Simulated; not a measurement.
# HgCl2, a composed functional: a self-consistent calculation at fixed positions

Program: an electronic-structure code (development build), plane waves with its own PAW datasets. The cell is a known structure type with other elements put in, at an estimated volume, with no exact symmetry. It was generated, and needn't be a real material.

## Input

Lengths are in Å, energies in eV and positions fractional. Keys for the starting density, mixing and convergence are left out.

```yaml
crystal:
  lattice:
    - [3.8545472, -0.09892989, 0.07064317]
    - [-2.01294894, 3.45530645, -0.0887391]
    - [0.16962917, -2.36879614, 6.38105921]
  atoms:
    - { symbol: Hg, position: [0.931352, 0.962026, 0.009412] }
    - { symbol: Cl, position: [0.199515, 0.435891, 0.690405] }
    - { symbol: Cl, position: [0.660761, 0.473588, 0.274339] }
kpoints:
  mp_grid: { grid: [6, 6, 3], shift: [0.0, 0.0, 0.5] }
magnetization:
  spin_polarized: false
scf:
  occupations: { method: fermi_dirac }
  lower_state_search: "off"
hamiltonian:
  pseudopotentials: { kind: paw }
  xc: { exchange: r2scan, correlation: pbesol }
basis:
  ecutwfc: 500
```

## Result

- Free energy: -16016.7003 eV per cell, -5338.9001 eV per atom (its zero depends on the PAW datasets)
- Energy extrapolated to zero smearing: -16016.7003 eV per cell
- Valence electrons: 34
- k-points at the start of the run: 56
- Spin: not polarised

Electrons near each atom are the smooth valence density's integral over a sphere (radii in Å: Hg 1.40, Cl 1.28). The spheres may overlap, only waves up to 11 Å⁻¹ are summed, and the values aren't ionic charges.

| Atom | Electrons |
|---|---|
| Hg 1 | 18.23 |
| Cl 2 | 6.09 |
| Cl 3 | 6.12 |

Long-wave Fourier components of the smooth valence density, as the integral over the cell of the density times exp(-iG·r), in electrons:

| h k l | d, Å | Re | Im |
|---|---|---|---|
| 0 0 1 | 6.340 | 14.4 | -1.31 |
| 0 1 -1 | 3.366 | 14.1 | 4.18 |
| 1 -1 0 | 3.343 | 15.1 | 2.88 |
| 1 -1 1 | 3.270 | 5.66 | -0.28 |
| 1 0 0 | 3.241 | 11.1 | 5.11 |
| 0 1 0 | 3.173 | 5.50 | 0.98 |
| 0 0 2 | 3.170 | 6.49 | -3.03 |
| 1 0 -1 | 3.087 | 4.89 | 3.86 |
| 0 1 -2 | 2.806 | 16.8 | 4.50 |
| 1 -1 -1 | 2.720 | 16.4 | 3.10 |
| 1 0 1 | 2.720 | 15.8 | 7.27 |
| 1 -1 2 | 2.605 | 12.3 | 1.34 |
| 0 1 1 | 2.499 | 12.0 | 2.56 |
| 1 0 -2 | 2.466 | 11.7 | 6.04 |

This state isn't known to be the ground state.
